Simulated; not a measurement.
# LaSi2Os2, r2SCAN: a self-consistent calculation at fixed positions

Program: an electronic-structure code (development build), plane waves with its own PAW datasets. The cell is a known structure type with other elements put in, at an estimated volume. It was generated, and needn't be a real material.

## Input

Lengths are in Å, energies in eV and positions fractional. Keys for the starting density, mixing and convergence are left out.

```yaml
crystal:
  lattice:
    - [0.0, 4.295535, 0.0]
    - [4.295535, 0.0, 0.0]
    - [2.147767, 2.147767, -5.023459]
  atoms:
    - { symbol: La, position: [0.0, 0.0, 0.0] }
    - { symbol: Si, position: [0.3726, 0.3726, 0.2548] }
    - { symbol: Si, position: [0.6274, 0.6274, 0.7452] }
    - { symbol: Os, position: [0.75, 0.25, 0.5] }
    - { symbol: Os, position: [0.25, 0.75, 0.5] }
kpoints:
  mp_grid: { grid: [5, 5, 4], shift: [0.5, 0.5, 0.0] }
magnetization:
  spin_polarized: false
scf:
  occupations: { method: fermi_dirac }
  lower_state_search: "off"
hamiltonian:
  pseudopotentials: { kind: paw }
  xc: r2scan
basis:
  ecutwfc: 500
```

## Result

- Free energy: -30341.6266 eV per cell, -6068.3253 eV per atom (its zero depends on the PAW datasets)
- Energy extrapolated to zero smearing: -30341.5816 eV per cell
- Valence electrons: 51
- k-points at the start of the run: 33
- Spin: not polarised

Electrons near each atom are the smooth valence density's integral over a sphere (radii in Å: La 1.40, Si 1.40, Os 1.40). The spheres may overlap, only waves up to 11 Å⁻¹ are summed, and the values aren't ionic charges.

| Atom | Electrons |
|---|---|
| La 1 | 8.20 |
| Si 2 | 3.81 |
| Si 3 | 3.81 |
| Os 4 | 14.97 |
| Os 5 | 14.97 |

Long-wave Fourier components of the smooth valence density, as its integral over the cell times exp(-iG·r), in electrons:

| h k l | d, Å | Re | Im |
|---|---|---|---|
| 0 0 1 | 5.024 | -18.8 | 0.00 |
| 0 1 0 | 3.950 | 3.19 | 0.00 |
| 1 0 0 | 3.950 | 3.19 | 0.00 |
| 0 1 1 | 3.950 | 3.19 | 0.00 |
| 1 0 1 | 3.950 | 3.19 | 0.00 |
| 1 1 1 | 3.037 | -12.2 | 0.00 |
| 1 -1 0 | 3.037 | -12.2 | 0.00 |
| 0 1 -1 | 2.641 | 4.13 | 0.00 |
| 1 0 -1 | 2.641 | 4.13 | 0.00 |
| 0 1 2 | 2.641 | 4.13 | 0.00 |
| 1 0 2 | 2.641 | 4.13 | 0.00 |
| 1 1 0 | 2.599 | 18.3 | 0.00 |
| 1 -1 1 | 2.599 | 18.3 | 0.00 |
| 1 -1 -1 | 2.599 | 18.3 | 0.00 |

This state isn't known to be the ground state.
